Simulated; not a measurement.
# B2Ce2Rh6, r2SCAN: a self-consistent calculation at fixed positions

Program: an electronic-structure code (development build), plane waves with its own PAW datasets. The cell is disordered. It was generated, and needn't be a real material.

## Input

Lengths are in Å, energies in eV and positions fractional. Keys for the starting density, mixing and convergence are left out.

```yaml
crystal:
  lattice:
    - [5.087178, -0.686225, 0.556141]
    - [0.801166, 5.89379, -0.193912]
    - [0.725095, -0.656258, 5.274587]
  atoms:
    - { symbol: B, position: [0.577264, 0.761749, 0.258236] }
    - { symbol: B, position: [0.25138, 0.048583, 0.96896] }
    - { symbol: Ce, position: [0.937239, 0.449118, 0.634153] }
    - { symbol: Ce, position: [0.146522, 0.937751, 0.539322] }
    - { symbol: Rh, position: [0.497462, 0.746773, 0.885162] }
    - { symbol: Rh, position: [0.038234, 0.654784, 0.108412] }
    - { symbol: Rh, position: [0.705452, 0.116199, 0.950637] }
    - { symbol: Rh, position: [0.673841, 0.091485, 0.412447] }
    - { symbol: Rh, position: [0.427614, 0.42699, 0.24915] }
    - { symbol: Rh, position: [0.394037, 0.342524, 0.796013] }
kpoints:
  mp_grid: { grid: [4, 3, 4], shift: [0.5, 0.5, 0.5] }
magnetization:
  spin_polarized: false
scf:
  occupations: { method: fermi_dirac }
  lower_state_search: standard
hamiltonian:
  pseudopotentials: { kind: paw }
  xc: r2scan
basis:
  ecutwfc: 500
```

## Result

- Free energy: -51983.8688 eV per cell, -5198.3869 eV per atom (its zero depends on the PAW datasets)
- Energy extrapolated to zero smearing: -51983.6909 eV per cell
- Valence electrons: 132
- k-points at the start of the run: 24
- Spin: not polarised

Electrons near each atom are the smooth valence density's integral over a sphere (radii in Å: B 1.15, Ce 1.40, Rh 1.40). The spheres may overlap, only waves up to 11 Å⁻¹ are summed, and the values aren't ionic charges.

| Atom | Electrons |
|---|---|
| B 1 | 2.86 |
| B 2 | 2.69 |
| Ce 3 | 9.62 |
| Ce 4 | 9.60 |
| Rh 5 | 16.70 |
| Rh 6 | 16.35 |
| Rh 7 | 16.61 |
| Rh 8 | 16.58 |
| Rh 9 | 16.49 |
| Rh 10 | 16.82 |

Long-wave Fourier components of the smooth valence density, as its integral over the cell times exp(-iG·r), in electrons:

| h k l | d, Å | Re | Im |
|---|---|---|---|
| 0 1 0 | 5.893 | -4.38 | -7.60 |
| 0 0 1 | 5.136 | 16.0 | 3.18 |
| 1 0 0 | 4.989 | -24.4 | 3.08 |
| 0 1 -1 | 4.170 | -13.3 | 7.66 |
| 1 0 1 | 4.153 | -6.40 | -6.47 |
| 1 1 0 | 3.872 | 8.62 | 35.3 |
| 1 -1 0 | 3.747 | -9.77 | 6.47 |
| 0 1 1 | 3.630 | -3.12 | 14.1 |
| 1 -1 1 | 3.538 | -6.25 | 9.24 |
| 1 1 1 | 3.267 | 16.1 | 1.25 |
| 1 0 -1 | 3.192 | -9.48 | 4.11 |
| 0 2 0 | 2.947 | -0.25 | -7.10 |
| 1 1 -1 | 2.942 | -17.0 | 10.5 |
| 0 2 -1 | 2.725 | -7.35 | 0.30 |

This state isn't known to be the ground state.
